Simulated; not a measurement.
# CoCl2, r2SCAN with spin-orbit coupling: a self-consistent calculation at fixed positions

Program: an electronic-structure code (development build), plane waves with its own PAW datasets. The cell is strained, with displaced atoms. It was generated, and needn't be a real material.

## Input

Lengths are in Å, energies in eV and positions fractional. Keys for the starting density, mixing and convergence are left out.

```yaml
crystal:
  lattice:
    - [1.770644, 3.139655, 0.011565]
    - [-1.767762, 3.137991, 0.020416]
    - [-1.783233, 1.075709, 5.953516]
  atoms:
    - { symbol: Co, position: [0.997287, 0.002219, 0.992978], spin: 3, spin_axis: [-0.28273, 0.17055, 0.94392] }
    - { symbol: Cl, position: [0.236518, 0.492802, 0.75495] }
    - { symbol: Cl, position: [0.725965, 0.519926, 0.233736] }
kpoints:
  mp_grid: { grid: [6, 6, 3], shift: [0.5, 0.5, 0.0] }
magnetization:
  noncollinear: true
  spin_orbit: true
scf:
  occupations: { method: gaussian, width: 0.019 }
hamiltonian:
  pseudopotentials: { kind: paw_fr }
  xc: r2scan
basis:
  ecutwfc: 500
```

## Result

- Free energy: -7299.4439 eV per cell, -2433.1480 eV per atom (its zero depends on the PAW datasets)
- Energy extrapolated to zero smearing: -7299.4439 eV per cell
- Valence electrons: 31
- k-points at the start of the run: 108
- Spin: spinor wavefunctions
- Total spin moment of the cell: about (-0.8, 0.5, 2.8) μB

Electrons near each atom are the smooth valence density's integral over a sphere (radii in Å: Co 1.39, Cl 1.28). The spheres may overlap, only waves up to 11 Å⁻¹ are summed, and the values aren't ionic charges. The spin moments are the program's own, under a smooth weight round each atom that overlaps its neighbours', so an atom can show some of a neighbour's spin and they needn't add up to the total.

| Atom | Electrons | Spin moment (x, y, z), μB |
|---|---|---|
| Co 1 | 15.94 | -0.72, 0.43, 2.40 |
| Cl 2 | 6.24 | -0.04, 0.03, 0.14 |
| Cl 3 | 6.24 | -0.04, 0.03, 0.14 |

Long-wave Fourier components of the smooth valence density, as its integral over the cell times exp(-iG·r), in electrons:

| h k l | d, Å | Re | Im |
|---|---|---|---|
| 0 0 1 | 5.944 | 16.1 | 0.70 |
| 1 1 0 | 3.086 | 12.2 | 0.01 |
| 0 1 1 | 3.041 | 12.6 | 0.38 |
| 1 0 0 | 3.039 | 12.2 | 0.18 |
| 0 0 2 | 2.972 | 5.55 | 0.61 |
| 1 1 1 | 2.970 | 5.46 | -0.21 |
| 1 0 -1 | 2.914 | 5.54 | -0.90 |
| 0 1 0 | 2.904 | 5.57 | 0.10 |
| 1 1 -1 | 2.554 | 16.6 | -0.25 |
| 0 1 2 | 2.546 | 16.6 | 1.01 |
| 1 0 1 | 2.537 | 16.5 | 1.49 |
| 1 1 2 | 2.368 | 10.4 | 0.92 |
| 1 0 -2 | 2.332 | 10.2 | -0.80 |
| 0 1 -1 | 2.321 | 9.99 | -0.56 |

This state isn't known to be the ground state.
